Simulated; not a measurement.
# CsEuCl3, PBE +U: a self-consistent calculation at fixed positions

Program: an electronic-structure code (development build), plane waves with its own PAW datasets. The cell is strained, with displaced atoms. It was generated, and needn't be a real material.

## Input

Lengths are in Å, energies in eV and positions fractional. Keys for the starting density, mixing and convergence are left out.

```yaml
crystal:
  lattice:
    - [5.718006, -0.058236, -0.077334]
    - [-0.058236, 5.5535, -0.064889]
    - [-0.077763, -0.065249, 5.66415]
  atoms:
    - { symbol: Cs, position: [0.021326, 0.998502, 0.99562] }
    - { symbol: Eu, position: [0.476999, 0.480635, 0.523566] }
    - { symbol: Cl, position: [0.447436, 0.43563, 0.975347] }
    - { symbol: Cl, position: [0.997905, 0.506525, 0.483336] }
    - { symbol: Cl, position: [0.528301, 0.992372, 0.491374] }
kpoints:
  mp_grid: { grid: [3, 3, 3], shift: [0.5, 0.0, 0.0] }
magnetization:
  spin_polarized: true
scf:
  occupations: { method: cold, width: 0.017 }
hamiltonian:
  pseudopotentials: { kind: paw }
  xc: pbe
  hubbard: { projectors: atomic, sites: [{ species: Eu, l: f, u_eff: 6.67 }] }
basis:
  ecutwfc: 420
```

## Result

- Free energy: -17686.5705 eV per cell, -3537.3141 eV per atom (its zero depends on the PAW datasets)
- Energy extrapolated to zero smearing: -17686.5705 eV per cell
- Valence electrons: 47
- k-points at the start of the run: 14
- Spin: collinear
- Total spin moment of the cell: about 7.0 μB

Electrons near each atom are the smooth valence density's integral over a sphere (radii in Å: Cs 1.40, Eu 1.40, Cl 1.28). The spheres may overlap, only waves up to 11 Å⁻¹ are summed, and the values aren't ionic charges. The spin moments are the program's own, from other spheres that don't overlap.

| Atom | Electrons | Spin moment, μB |
|---|---|---|
| Cs 1 | 6.67 | 0.00 |
| Eu 2 | 14.90 | 6.79 |
| Cl 3 | 6.27 | -0.01 |
| Cl 4 | 6.24 | -0.01 |
| Cl 5 | 6.25 | -0.01 |

Eigenvalues of the Hubbard occupation matrices (spin up; spin down):

- Eu 2 4f: 1.00 1.00 1.00 1.00 1.00 1.00 1.00; 0.00 0.00 0.00 0.00 0.01 0.01 0.01

Long-wave Fourier components of the smooth valence density, as its integral over the cell times exp(-iG·r), in electrons:

| h k l | d, Å | Re | Im |
|---|---|---|---|
| 1 0 0 | 5.715 | -13.1 | -3.67 |
| 0 0 1 | 5.661 | -13.5 | 2.21 |
| 0 1 0 | 5.551 | -13.0 | -3.43 |
| 1 0 -1 | 4.079 | 11.3 | 1.20 |
| 1 -1 0 | 4.025 | 11.9 | 0.08 |
| 0 1 -1 | 4.011 | 11.4 | 1.24 |
| 1 0 1 | 3.968 | 12.3 | -3.98 |
| 1 1 0 | 3.941 | 9.99 | 6.59 |
| 0 1 1 | 3.918 | 12.4 | -2.90 |
| 1 1 -1 | 3.290 | 5.12 | -3.89 |
| 1 -1 -1 | 3.284 | 4.83 | -4.65 |
| 1 -1 1 | 3.277 | 4.90 | 1.20 |
| 1 1 1 | 3.181 | 3.14 | 1.46 |
| 2 0 0 | 2.858 | 20.7 | 2.94 |

This state isn't known to be the ground state.
